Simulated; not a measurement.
# ZrO2, r2SCAN: a self-consistent calculation at fixed positions

Program: an electronic-structure code (development build), plane waves with its own PAW datasets. The cell matches entry 2101234 of the Crystallography Open Database, at 1.009 times its volume per atom.

## Input

Lengths are in Å, energies in eV and positions fractional. Keys for the starting density, mixing and convergence are left out.

```yaml
crystal:
  lattice:
    - [0.0, 2.57904097, 2.57904097]
    - [2.57904097, 0.0, 2.57904097]
    - [2.57904097, 2.57904097, 0.0]
  atoms:
    - { symbol: Zr, position: [0.0, 0.0, 0.0] }
    - { symbol: O, position: [0.25, 0.25, 0.25] }
    - { symbol: O, position: [0.75, 0.75, 0.75] }
kpoints:
  mp_grid: { grid: [6, 6, 6], shift: [0.0, 0.0, 0.0] }
magnetization:
  spin_polarized: false
scf:
  occupations: { method: methfessel_paxton, width: 0.0199 }
  lower_state_search: "off"
hamiltonian:
  pseudopotentials: { kind: paw }
  xc: r2scan
basis:
  ecutwfc: 500
```

## Result

- Free energy: -5338.0177 eV per cell, -1779.3392 eV per atom (its zero depends on the PAW datasets)
- Energy extrapolated to zero smearing: -5338.0177 eV per cell
- Valence electrons: 24
- k-points at the start of the run: 16
- Spin: not polarised

Electrons near each atom are the smooth valence density's integral over a sphere (radii in Å: Zr 1.40, O 0.95). The spheres may overlap, only waves up to 11 Å⁻¹ are summed, and the values aren't ionic charges.

| Atom | Electrons |
|---|---|
| Zr 1 | 9.98 |
| O 2 | 5.80 |
| O 3 | 5.80 |

Long-wave Fourier components of the smooth valence density, as its integral over the cell times exp(-iG·r), in electrons:

| h k l | d, Å | Re | Im |
|---|---|---|---|
| 0 1 0 | 2.978 | 5.77 | 0.00 |
| 1 0 0 | 2.978 | 5.77 | 0.00 |
| 1 1 1 | 2.978 | 5.77 | 0.00 |
| 0 0 1 | 2.978 | 5.77 | 0.00 |
| 0 1 1 | 2.579 | -3.39 | 0.00 |
| 1 0 1 | 2.579 | -3.39 | 0.00 |
| 1 1 0 | 2.579 | -3.39 | 0.00 |
| 1 -1 0 | 1.824 | 7.92 | 0.00 |
| 1 2 1 | 1.824 | 7.92 | 0.00 |
| 2 1 1 | 1.824 | 7.92 | 0.00 |
| 0 1 -1 | 1.824 | 7.92 | 0.00 |
| 1 0 -1 | 1.824 | 7.92 | 0.00 |
| 1 1 2 | 1.824 | 7.92 | 0.00 |
| 0 2 1 | 1.555 | 1.61 | 0.00 |

This state isn't known to be the ground state.
